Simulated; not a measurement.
# Li2CaCl8Sc, a composed functional: a self-consistent calculation at fixed positions

Program: an electronic-structure code (development build), plane waves with its own PAW datasets. The cell is a known structure type with other elements put in, then strained and with its atoms displaced. It was generated, and needn't be a real material.

## Input

Lengths are in Å, energies in eV and positions fractional. Keys for the starting density, mixing and convergence are left out.

```yaml
crystal:
  lattice:
    - [0.032474, 6.288554, 0.085161]
    - [6.288083, 0.032474, -0.009649]
    - [3.170222, 3.07275, -6.51733]
  atoms:
    - { symbol: Li, position: [0.523633, 0.500565, 0.998671] }
    - { symbol: Ca, position: [0.007269, 0.999747, 0.00498] }
    - { symbol: Cl, position: [0.550716, 0.656701, 0.191649] }
    - { symbol: Cl, position: [0.30811, 0.731607, 0.795835] }
    - { symbol: Cl, position: [0.267347, 0.162583, 0.140949] }
    - { symbol: Cl, position: [0.870512, 0.468786, 0.789882] }
    - { symbol: Cl, position: [0.02837, 0.63726, 0.364742] }
    - { symbol: Cl, position: [0.40596, 0.355908, 0.618701] }
    - { symbol: Cl, position: [0.613422, 0.013608, 0.387507] }
    - { symbol: Cl, position: [0.973905, 0.995834, 0.614068] }
    - { symbol: Sc, position: [0.212637, 0.750098, 0.542673] }
    - { symbol: Li, position: [0.750874, 0.289905, 0.492721] }
kpoints:
  mp_grid: { grid: [3, 3, 3], shift: [0.0, 0.0, 0.5] }
magnetization:
  spin_polarized: false
scf:
  occupations: { method: gaussian, width: 0.0563 }
  lower_state_search: "off"
hamiltonian:
  pseudopotentials: { kind: paw }
  xc: { exchange: r2scan, correlation: pbe }
basis:
  ecutwfc: 500
```

## Result

- Free energy: -13064.3488 eV per cell, -1088.6957 eV per atom (its zero depends on the PAW datasets)
- Energy extrapolated to zero smearing: -13064.3366 eV per cell
- Valence electrons: 83
- k-points at the start of the run: 14
- Spin: not polarised

Electrons near each atom are the smooth valence density's integral over a sphere (radii in Å: Li 1.40, Ca 1.40, Cl 1.28, Sc 1.40). The spheres may overlap, only waves up to 11 Å⁻¹ are summed, and the values aren't ionic charges.

| Atom | Electrons |
|---|---|
| Li 1 | 3.14 |
| Ca 2 | 8.25 |
| Cl 3 | 6.22 |
| Cl 4 | 6.35 |
| Cl 5 | 6.27 |
| Cl 6 | 6.34 |
| Cl 7 | 6.32 |
| Cl 8 | 6.26 |
| Cl 9 | 6.24 |
| Cl 10 | 6.37 |
| Sc 11 | 9.86 |
| Li 12 | 2.94 |

Long-wave Fourier components of the smooth valence density, as its integral over the cell times exp(-iG·r), in electrons:

| h k l | d, Å | Re | Im |
|---|---|---|---|
| 0 0 1 | 6.553 | -9.13 | 2.99 |
| 1 0 0 | 5.729 | 5.59 | -11.0 |
| 0 1 1 | 5.676 | 1.32 | -10.9 |
| 0 1 0 | 5.662 | 2.57 | 10.6 |
| 1 0 1 | 5.610 | 4.25 | 8.70 |
| 1 1 1 | 4.469 | -1.54 | -2.69 |
| 1 -1 0 | 4.423 | 0.72 | -4.87 |
| 1 1 0 | 3.721 | 15.7 | 1.89 |
| 1 -1 -1 | 3.703 | 15.6 | 5.80 |
| 1 1 2 | 3.664 | 11.8 | -0.89 |
| 1 0 -1 | 3.634 | -2.93 | -3.68 |
| 1 -1 1 | 3.630 | 18.5 | -3.41 |
| 0 1 2 | 3.593 | 5.19 | -5.07 |
| 0 1 -1 | 3.582 | 1.67 | -0.39 |

This state isn't known to be the ground state.
